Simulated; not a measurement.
# Ag5, PBE with spin-orbit coupling: a self-consistent calculation at fixed positions

Program: an electronic-structure code (development build), plane waves with its own PAW datasets. The cell is a crystal's, with a point defect. It was generated, and needn't be a real material.

## Input

Lengths are in Å, energies in eV and positions fractional. Keys for the starting density, mixing and convergence are left out.

```yaml
crystal:
  lattice:
    - [2.65629, 4.804971, -0.089301]
    - [-2.647677, 4.799999, -0.146603]
    - [0.04664, -0.110856, 4.493099]
  atoms:
    - { symbol: Ag, position: [0.31807, 0.361184, 0.013582] }
    - { symbol: Ag, position: [0.671323, 0.656017, 0.983603] }
    - { symbol: Ag, position: [0.473818, 0.509552, 0.517685] }
    - { symbol: Ag, position: [0.505027, 0.962497, 0.496255] }
    - { symbol: Ag, position: [0.979573, 0.514933, 0.519476] }
kpoints:
  mp_grid: { grid: [4, 4, 4], shift: [0.5, 0.5, 0.5] }
magnetization:
  noncollinear: true
  spin_orbit: true
scf:
  occupations: { method: fermi_dirac, width: 0.0128 }
hamiltonian:
  pseudopotentials: { kind: paw_fr }
  xc: pbe
basis:
  ecutwfc: 420
```

## Result

- Free energy: -37962.3688 eV per cell, -7592.4738 eV per atom (its zero depends on the PAW datasets)
- Energy extrapolated to zero smearing: -37962.3679 eV per cell
- Valence electrons: 95
- k-points at the start of the run: 32
- Spin: spinor wavefunctions, with every site's spin moment under 0.01 μB

Electrons near each atom are the smooth valence density's integral over a sphere (radii in Å: Ag 1.40). The spheres may overlap, only waves up to 11 Å⁻¹ are summed, and the values aren't ionic charges.

| Atom | Electrons |
|---|---|
| Ag 1 | 18.08 |
| Ag 2 | 18.19 |
| Ag 3 | 18.21 |
| Ag 4 | 18.25 |
| Ag 5 | 18.29 |

Long-wave Fourier components of the smooth valence density, as its integral over the cell times exp(-iG·r), in electrons:

| h k l | d, Å | Re | Im |
|---|---|---|---|
| 1 1 0 | 4.798 | -30.1 | -1.83 |
| 1 0 0 | 4.647 | -29.8 | -0.53 |
| 0 1 0 | 4.636 | -35.1 | 7.16 |
| 0 0 1 | 4.488 | -15.5 | 3.55 |
| 1 1 -1 | 3.361 | -0.89 | 2.10 |
| 0 1 -1 | 3.295 | -0.27 | -0.89 |
| 1 0 -1 | 3.237 | 3.70 | -0.66 |
| 1 0 1 | 3.220 | -0.69 | -0.09 |
| 1 1 1 | 3.200 | 3.27 | 2.02 |
| 0 1 1 | 3.159 | -4.55 | -7.62 |
| 2 1 0 | 2.742 | 12.2 | -2.71 |
| 1 2 0 | 2.736 | 12.5 | -7.97 |
| 1 -1 0 | 2.651 | 11.5 | 5.04 |
| 2 2 0 | 2.399 | 17.7 | 7.51 |

This state isn't known to be the ground state.
